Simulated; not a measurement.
# Co4B4Ho2, a composed functional: a self-consistent calculation at fixed positions

Program: an electronic-structure code (development build), plane waves with its own PAW datasets. The cell is a slab in vacuum. It was generated, and needn't be a real material.

## Input

Lengths are in Å, energies in eV and positions fractional. Keys for the starting density, mixing and convergence are left out.

```yaml
crystal:
  lattice:
    - [3.552585, 0.0, 0.0]
    - [0.179146, 3.598921, 0.0]
    - [0.0, 0.0, 19.62551]
  atoms:
    - { symbol: Co, position: [0.111074, 0.469417, 0.147608], spin: 3.0 }
    - { symbol: Co, position: [0.703392, 0.087614, 0.390571], spin: 3.0 }
    - { symbol: Co, position: [0.602937, 0.940413, 0.149056], spin: 3.0 }
    - { symbol: Co, position: [0.176842, 0.533275, 0.374369], spin: 3.0 }
    - { symbol: B, position: [0.588227, 0.443766, 0.082104] }
    - { symbol: B, position: [0.194449, 0.00377, 0.318554] }
    - { symbol: B, position: [0.180742, 0.013813, 0.210391] }
    - { symbol: B, position: [0.65964, 0.55068, 0.446767] }
    - { symbol: Ho, position: [0.073064, 0.918, 0.026494], spin: 4.0 }
    - { symbol: Ho, position: [0.617566, 0.533417, 0.275905], spin: 4.0 }
kpoints:
  mp_grid: { grid: [5, 5, 1], shift: [0.0, 0.5, 0.0] }
magnetization:
  spin_polarized: true
scf:
  occupations: { method: fermi_dirac, width: 0.0218 }
hamiltonian:
  pseudopotentials: { kind: paw }
  xc: { exchange: { slater: 0.38, rpw86: 0.62 }, correlation: pbesol }
basis:
  ecutwfc: 420
```

## Result

- Free energy: -43585.3837 eV per cell, -4358.5384 eV per atom (its zero depends on the PAW datasets)
- Energy extrapolated to zero smearing: -43585.3737 eV per cell
- Valence electrons: 122
- k-points at the start of the run: 13
- Spin: collinear
- Total spin moment of the cell: about 7.8 μB

Electrons near each atom are the smooth valence density's integral over a sphere (radii in Å: Co 1.39, B 1.15, Ho 1.40). The spheres may overlap, only waves up to 11 Å⁻¹ are summed, and the values aren't ionic charges. The spin moments are the program's own, from other spheres that don't overlap.

| Atom | Electrons | Spin moment, μB |
|---|---|---|
| Co 1 | 17.06 | 0.03 |
| Co 2 | 16.96 | 0.14 |
| Co 3 | 17.10 | 0.05 |
| Co 4 | 17.15 | 0.12 |
| B 5 | 2.72 | -0.01 |
| B 6 | 2.89 | -0.01 |
| B 7 | 2.87 | 0.00 |
| B 8 | 2.43 | -0.02 |
| Ho 9 | 18.89 | 3.54 |
| Ho 10 | 19.15 | 3.76 |

Long-wave Fourier components of the smooth valence density, as its integral over the cell times exp(-iG·r), in electrons:

| h k l | d, Å | Re | Im |
|---|---|---|---|
| 0 0 1 | 19.625 | 11.5 | -81.6 |
| 0 0 2 | 9.813 | -7.16 | 0.93 |
| 0 0 3 | 6.542 | 13.6 | -30.4 |
| 0 0 4 | 4.906 | -26.3 | 0.53 |
| 0 0 5 | 3.925 | 19.7 | 17.5 |
| 0 1 0 | 3.599 | -3.88 | 8.29 |
| 1 0 0 | 3.548 | 2.84 | 2.79 |
| 0 1 1 | 3.540 | 18.1 | 23.6 |
| 0 1 -1 | 3.540 | 11.2 | -2.32 |
| 1 0 1 | 3.492 | 18.7 | -3.00 |
| 1 0 -1 | 3.492 | 6.99 | -17.1 |
| 0 1 2 | 3.379 | 30.2 | -7.16 |
| 0 1 -2 | 3.379 | 16.5 | 11.0 |
| 1 0 2 | 3.337 | 13.6 | -13.4 |

This state isn't known to be the ground state. An open f shell has many self-consistent states, and a run often ends in a higher one.
